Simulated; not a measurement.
# CuYb2Ca2O2, r2SCAN: a self-consistent calculation at fixed positions

Program: an electronic-structure code (development build), plane waves with its own PAW datasets. The cell is a known structure type with other elements put in, at an estimated volume. It was generated, and needn't be a real material.

## Input

Lengths are in Å, energies in eV and positions fractional. Keys for the starting density, mixing and convergence are left out.

```yaml
crystal:
  lattice:
    - [0.0, 3.831466, 0.0]
    - [3.831466, 0.0, 0.0]
    - [1.915733, 1.915733, -7.44506]
  atoms:
    - { symbol: Cu, position: [0.5, 0.5, 0.0] }
    - { symbol: Yb, position: [0.31738, 0.31738, 0.36524] }
    - { symbol: Yb, position: [0.68262, 0.68262, 0.63476] }
    - { symbol: Ca, position: [0.10434, 0.10434, 0.79132] }
    - { symbol: Ca, position: [0.89566, 0.89566, 0.20868] }
    - { symbol: O, position: [0.5, 0.0, 0.0] }
    - { symbol: O, position: [0.0, 0.5, 0.0] }
kpoints:
  mp_grid: { grid: [5, 5, 3], shift: [0.5, 0.5, 0.5] }
magnetization:
  spin_polarized: false
scf:
  occupations: { method: fermi_dirac }
  lower_state_search: standard
hamiltonian:
  pseudopotentials: { kind: paw }
  xc: r2scan
basis:
  ecutwfc: 500
```

## Result

- Free energy: -39021.8255 eV per cell, -5574.5465 eV per atom (its zero depends on the PAW datasets)
- Energy extrapolated to zero smearing: -39021.7362 eV per cell
- Valence electrons: 99
- k-points at the start of the run: 24
- Spin: not polarised

Electrons near each atom are the smooth valence density's integral over a sphere (radii in Å: Cu 1.40, Yb 1.40, Ca 1.40, O 0.95). The spheres may overlap, only waves up to 11 Å⁻¹ are summed, and the values aren't ionic charges.

| Atom | Electrons |
|---|---|
| Cu 1 | 19.63 |
| Yb 2 | 22.31 |
| Yb 3 | 22.31 |
| Ca 4 | 8.77 |
| Ca 5 | 8.77 |
| O 6 | 5.73 |
| O 7 | 5.73 |

Long-wave Fourier components of the smooth valence density, as its integral over the cell times exp(-iG·r), in electrons:

| h k l | d, Å | Re | Im |
|---|---|---|---|
| 0 0 1 | 7.445 | 4.53 | 0.00 |
| 0 0 2 | 3.723 | 10.2 | 0.00 |
| 0 1 0 | 3.711 | -20.4 | 0.00 |
| 0 1 1 | 3.711 | -20.4 | 0.00 |
| 1 0 0 | 3.711 | -20.4 | 0.00 |
| 1 0 1 | 3.711 | -20.4 | 0.00 |
| 0 1 2 | 3.033 | 12.7 | 0.00 |
| 0 1 -1 | 3.033 | 12.7 | 0.00 |
| 1 0 2 | 3.033 | 12.7 | 0.00 |
| 1 0 -1 | 3.033 | 12.7 | 0.00 |
| 1 1 1 | 2.709 | 46.4 | 0.00 |
| 1 -1 0 | 2.709 | 46.4 | 0.00 |
| 1 1 0 | 2.546 | -11.4 | 0.00 |
| 1 1 2 | 2.546 | -11.4 | 0.00 |

This state isn't known to be the ground state.
